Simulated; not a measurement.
# Ag2La2Sb4, PBE: a self-consistent calculation at fixed positions

Program: an electronic-structure code (development build), plane waves with its own PAW datasets. The cell is strained, with displaced atoms. It was generated, and needn't be a real material.

## Input

Lengths are in Å, energies in eV and positions fractional. Keys for the starting density, mixing and convergence are left out.

```yaml
crystal:
  lattice:
    - [4.283193, -0.005205, 0.011083]
    - [-0.005205, 4.302303, -0.037304]
    - [0.027426, -0.092314, 10.517293]
  atoms:
    - { symbol: Ag, position: [0.747825, 0.247625, 0.004993] }
    - { symbol: Ag, position: [0.248233, 0.744451, 0.003368] }
    - { symbol: La, position: [0.263537, 0.252392, 0.765638] }
    - { symbol: La, position: [0.744801, 0.749421, 0.237126] }
    - { symbol: Sb, position: [0.237635, 0.260433, 0.324497] }
    - { symbol: Sb, position: [0.750868, 0.746048, 0.673466] }
    - { symbol: Sb, position: [0.744182, 0.251358, 0.495674] }
    - { symbol: Sb, position: [0.243664, 0.749473, 0.49718] }
kpoints:
  mp_grid: { grid: [4, 4, 2], shift: [0.0, 0.5, 0.0] }
magnetization:
  spin_polarized: false
scf:
  occupations: { method: fermi_dirac }
  lower_state_search: "off"
hamiltonian:
  pseudopotentials: { kind: paw }
  xc: pbe
basis:
  ecutwfc: 420
```

## Result

- Free energy: -53617.5823 eV per cell, -6702.1978 eV per atom (its zero depends on the PAW datasets)
- Energy extrapolated to zero smearing: -53617.5016 eV per cell
- Valence electrons: 120
- k-points at the start of the run: 16
- Spin: not polarised

Electrons near each atom are the smooth valence density's integral over a sphere (radii in Å: Ag 1.40, La 1.40, Sb 1.40). The spheres may overlap, only waves up to 11 Å⁻¹ are summed, and the values aren't ionic charges.

| Atom | Electrons |
|---|---|
| Ag 1 | 17.99 |
| Ag 2 | 17.99 |
| La 3 | 8.28 |
| La 4 | 8.31 |
| Sb 5 | 13.43 |
| Sb 6 | 13.39 |
| Sb 7 | 13.37 |
| Sb 8 | 13.37 |

Long-wave Fourier components of the smooth valence density, as its integral over the cell times exp(-iG·r), in electrons:

| h k l | d, Å | Re | Im |
|---|---|---|---|
| 0 0 1 | 10.516 | -3.01 | -1.70 |
| 0 0 2 | 5.258 | 28.0 | -0.56 |
| 0 1 0 | 4.302 | -1.59 | 0.04 |
| 1 0 0 | 4.283 | 0.18 | 0.08 |
| 0 1 -1 | 4.006 | 8.00 | -0.58 |
| 1 0 1 | 3.974 | -7.84 | -1.26 |
| 1 0 -1 | 3.960 | 6.78 | 0.76 |
| 0 1 1 | 3.957 | -7.52 | 0.09 |
| 0 0 3 | 3.505 | 25.2 | -3.11 |
| 0 1 -2 | 3.358 | -17.0 | 0.49 |
| 1 0 2 | 3.329 | 17.3 | 0.62 |
| 1 0 -2 | 3.312 | -17.1 | -0.40 |
| 0 1 2 | 3.301 | 17.2 | -0.15 |
| 1 -1 0 | 3.039 | -17.4 | 0.43 |

This state isn't known to be the ground state.
